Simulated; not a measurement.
# Cu2SbZnSe4, a composed functional: a self-consistent calculation at fixed positions

Program: an electronic-structure code (development build), plane waves with its own PAW datasets. The cell is a known structure type with other elements put in, at an estimated volume. It was generated, and needn't be a real material.

## Input

Lengths are in Å, energies in eV and positions fractional. Keys for the starting density, mixing and convergence are left out.

```yaml
crystal:
  lattice:
    - [0.0, 5.665457, 0.0]
    - [5.665457, 0.0, 0.0]
    - [2.832729, 2.832729, -5.577008]
  atoms:
    - { symbol: Cu, position: [0.25, 0.75, 0.5] }
    - { symbol: Cu, position: [0.75, 0.25, 0.5] }
    - { symbol: Sb, position: [0.5, 0.5, 0.0] }
    - { symbol: Zn, position: [0.0, 0.0, 0.0] }
    - { symbol: Se, position: [0.3794, 0.3794, 0.7526] }
    - { symbol: Se, position: [0.6206, 0.132, 0.2474] }
    - { symbol: Se, position: [0.868, 0.868, 0.7526] }
    - { symbol: Se, position: [0.132, 0.6206, 0.2474] }
kpoints:
  mp_grid: { grid: [2, 2, 2], shift: [0, 0, 0] }
magnetization:
  spin_polarized: false
scf:
  occupations: { method: fermi_dirac }
hamiltonian:
  pseudopotentials: { kind: paw }
  xc: { exchange: pbesol, correlation: pbesol, exx: { coeff: 0.346 } }
basis:
  ecutwfc: 420
```

## Result

The hybrid ran on the mesh above. Its free energy and density were then corrected to a 4×4×3 mesh, by adding the change that a PBEsol run showed between the two meshes.

- Free energy: -44719.8053 eV per cell, -5589.9757 eV per atom (its zero depends on the PAW datasets)
- Valence electrons: 129
- k-points at the start of the run: 4
- Spin: not polarised

Electrons near each atom are the smooth valence density's integral over a sphere (radii in Å: Cu 1.40, Sb 1.40, Zn 1.40, Se 1.40). The spheres may overlap, only waves up to 11 Å⁻¹ are summed, and the values aren't ionic charges.

| Atom | Electrons |
|---|---|
| Cu 1 | 18.53 |
| Cu 2 | 18.53 |
| Sb 3 | 13.39 |
| Zn 4 | 11.23 |
| Se 5 | 15.24 |
| Se 6 | 15.24 |
| Se 7 | 15.24 |
| Se 8 | 15.24 |

Long-wave Fourier components of the smooth valence density, as its integral over the cell times exp(-iG·r), in electrons:

| h k l | d, Å | Re | Im |
|---|---|---|---|
| 0 0 1 | 5.577 | -11.0 | 0.00 |
| 0 1 0 | 5.051 | -3.01 | 0.00 |
| 1 0 0 | 5.051 | -3.01 | 0.00 |
| 0 1 1 | 5.051 | -3.00 | 0.00 |
| 1 0 1 | 5.051 | -3.00 | 0.00 |
| 1 -1 0 | 4.006 | -12.3 | 0.00 |
| 1 1 1 | 4.006 | -12.3 | 0.00 |
| 1 -1 1 | 3.254 | 48.4 | 45.8 |
| 1 -1 -1 | 3.254 | 48.4 | -45.8 |
| 1 1 0 | 3.254 | 48.4 | 45.8 |
| 1 1 2 | 3.254 | 48.4 | -45.8 |
| 0 1 2 | 3.108 | 0.67 | 0.00 |
| 0 1 -1 | 3.108 | 0.67 | 0.00 |
| 1 0 2 | 3.108 | 0.67 | 0.00 |

This state isn't known to be the ground state.
